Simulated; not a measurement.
# O2H2Ca, BLYP: a self-consistent calculation at fixed positions

Program: an electronic-structure code (development build), plane waves with its own PAW datasets. The cell is strained, with displaced atoms. It was generated, and needn't be a real material.

## Input

Lengths are in Å, energies in eV and positions fractional. Keys for the starting density, mixing and convergence are left out.

```yaml
crystal:
  lattice:
    - [3.502122, 0.022892, 0.013996]
    - [-1.731235, 3.170536, -0.009349]
    - [0.019152, -0.003715, 4.947235]
  atoms:
    - { symbol: O, position: [0.3203, 0.646677, 0.762368] }
    - { symbol: O, position: [0.64197, 0.335829, 0.226631] }
    - { symbol: H, position: [0.330962, 0.667765, 0.583622] }
    - { symbol: H, position: [0.680093, 0.320756, 0.4234] }
    - { symbol: Ca, position: [0.002126, 0.009258, 0.005269] }
kpoints:
  mp_grid: { grid: [6, 6, 4], shift: [0.5, 0.0, 0.5] }
magnetization:
  spin_polarized: false
scf:
  occupations: { method: methfessel_paxton, width: 0.0117 }
  lower_state_search: "off"
hamiltonian:
  pseudopotentials: { kind: paw }
  xc: blyp
basis:
  ecutwfc: 420
```

## Result

- Free energy: -2997.6367 eV per cell, -599.5273 eV per atom (its zero depends on the PAW datasets)
- Energy extrapolated to zero smearing: -2997.6367 eV per cell
- Valence electrons: 24
- k-points at the start of the run: 72
- Spin: not polarised

Electrons near each atom are the smooth valence density's integral over a sphere (radii in Å: O 0.95, H 0.66, Ca 1.40). The spheres may overlap, only waves up to 11 Å⁻¹ are summed, and the values aren't ionic charges.

| Atom | Electrons |
|---|---|
| O 1 | 5.93 |
| O 2 | 5.84 |
| H 3 | 1.30 |
| H 4 | 1.00 |
| Ca 5 | 8.59 |

Long-wave Fourier components of the smooth valence density, as its integral over the cell times exp(-iG·r), in electrons:

| h k l | d, Å | Re | Im |
|---|---|---|---|
| 0 0 1 | 4.947 | 7.67 | -0.15 |
| 0 1 0 | 3.182 | 0.08 | -0.64 |
| 1 0 0 | 3.085 | 0.38 | -0.67 |
| 1 -1 0 | 3.052 | 1.40 | 0.07 |
| 0 1 -1 | 2.678 | 12.4 | 0.06 |
| 0 1 1 | 2.674 | -2.37 | -1.15 |
| 1 0 1 | 2.625 | 12.2 | 0.73 |
| 1 0 -1 | 2.610 | -2.44 | -0.50 |
| 1 -1 1 | 2.606 | -2.77 | -0.73 |
| 1 -1 -1 | 2.588 | 12.8 | 0.57 |
| 0 0 2 | 2.474 | -2.63 | -0.88 |
| 0 1 -2 | 1.954 | 7.22 | -0.09 |
| 0 1 2 | 1.951 | 5.94 | -0.17 |
| 1 0 2 | 1.936 | 6.88 | 0.56 |

This state isn't known to be the ground state.
